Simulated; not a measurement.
# Hg4P6I2, a composed functional: a self-consistent calculation at fixed positions

Program: an electronic-structure code (development build), plane waves with its own PAW datasets. The cell is a known structure type with other elements put in, at an estimated volume. It was generated, and needn't be a real material.

## Input

Lengths are in Å, energies in eV and positions fractional. Keys for the starting density, mixing and convergence are left out.

```yaml
crystal:
  lattice:
    - [4.215198, 4.7731, 0.0]
    - [4.215198, -4.7731, 0.0]
    - [1.308373, 0.0, -7.574706]
  atoms:
    - { symbol: Hg, position: [0.141, 0.859, 0.0] }
    - { symbol: Hg, position: [0.859, 0.141, 0.5] }
    - { symbol: Hg, position: [0.645, 0.355, 0.931] }
    - { symbol: Hg, position: [0.355, 0.645, 0.431] }
    - { symbol: P, position: [0.19, 0.104, 0.676] }
    - { symbol: P, position: [0.104, 0.19, 0.176] }
    - { symbol: P, position: [0.032, 0.452, 0.96] }
    - { symbol: P, position: [0.452, 0.032, 0.46] }
    - { symbol: P, position: [0.432, 0.344, 0.239] }
    - { symbol: P, position: [0.344, 0.432, 0.739] }
    - { symbol: I, position: [0.614, 0.866, 0.94] }
    - { symbol: I, position: [0.866, 0.614, 0.44] }
kpoints:
  mp_grid: { grid: [3, 3, 3], shift: [0.5, 0.5, 0.0] }
magnetization:
  spin_polarized: false
scf:
  occupations: { method: fermi_dirac }
  lower_state_search: "off"
hamiltonian:
  pseudopotentials: { kind: paw }
  xc: { exchange: rpbe, correlation: none }
basis:
  ecutwfc: 420
```

## Result

- Free energy: -74121.2194 eV per cell, -6176.7683 eV per atom (its zero depends on the PAW datasets)
- Energy extrapolated to zero smearing: -74121.2159 eV per cell
- Valence electrons: 144
- k-points at the start of the run: 10
- Spin: not polarised

Electrons near each atom are the smooth valence density's integral over a sphere (radii in Å: Hg 1.40, P 1.39, I 1.40). The spheres may overlap, only waves up to 11 Å⁻¹ are summed, and the values aren't ionic charges.

| Atom | Electrons |
|---|---|
| Hg 1 | 18.54 |
| Hg 2 | 18.54 |
| Hg 3 | 18.62 |
| Hg 4 | 18.62 |
| P 5 | 4.47 |
| P 6 | 4.47 |
| P 7 | 4.44 |
| P 8 | 4.44 |
| P 9 | 4.44 |
| P 10 | 4.44 |
| I 11 | 15.12 |
| I 12 | 15.12 |

Long-wave Fourier components of the smooth valence density, as its integral over the cell times exp(-iG·r), in electrons:

| h k l | d, Å | Re | Im |
|---|---|---|---|
| 0 1 0 | 6.267 | -1.67 | 8.04 |
| 1 0 0 | 6.267 | -1.67 | 8.04 |
| 0 1 1 | 5.165 | 19.7 | 7.93 |
| 1 0 1 | 5.165 | -19.7 | -7.93 |
| 1 -1 0 | 4.773 | -9.43 | 0.00 |
| 0 1 -1 | 4.550 | 3.10 | -3.41 |
| 1 0 -1 | 4.550 | -3.10 | 3.41 |
| 1 1 0 | 4.154 | 29.8 | -3.63 |
| 1 -1 1 | 4.038 | 2.12 | -29.5 |
| 1 -1 -1 | 4.038 | -2.12 | -29.5 |
| 0 0 2 | 3.787 | 62.0 | 36.3 |
| 0 1 2 | 3.443 | -5.87 | 0.18 |
| 1 0 2 | 3.443 | -5.87 | 0.18 |
| 0 2 0 | 3.133 | -8.36 | 0.40 |

This state isn't known to be the ground state.
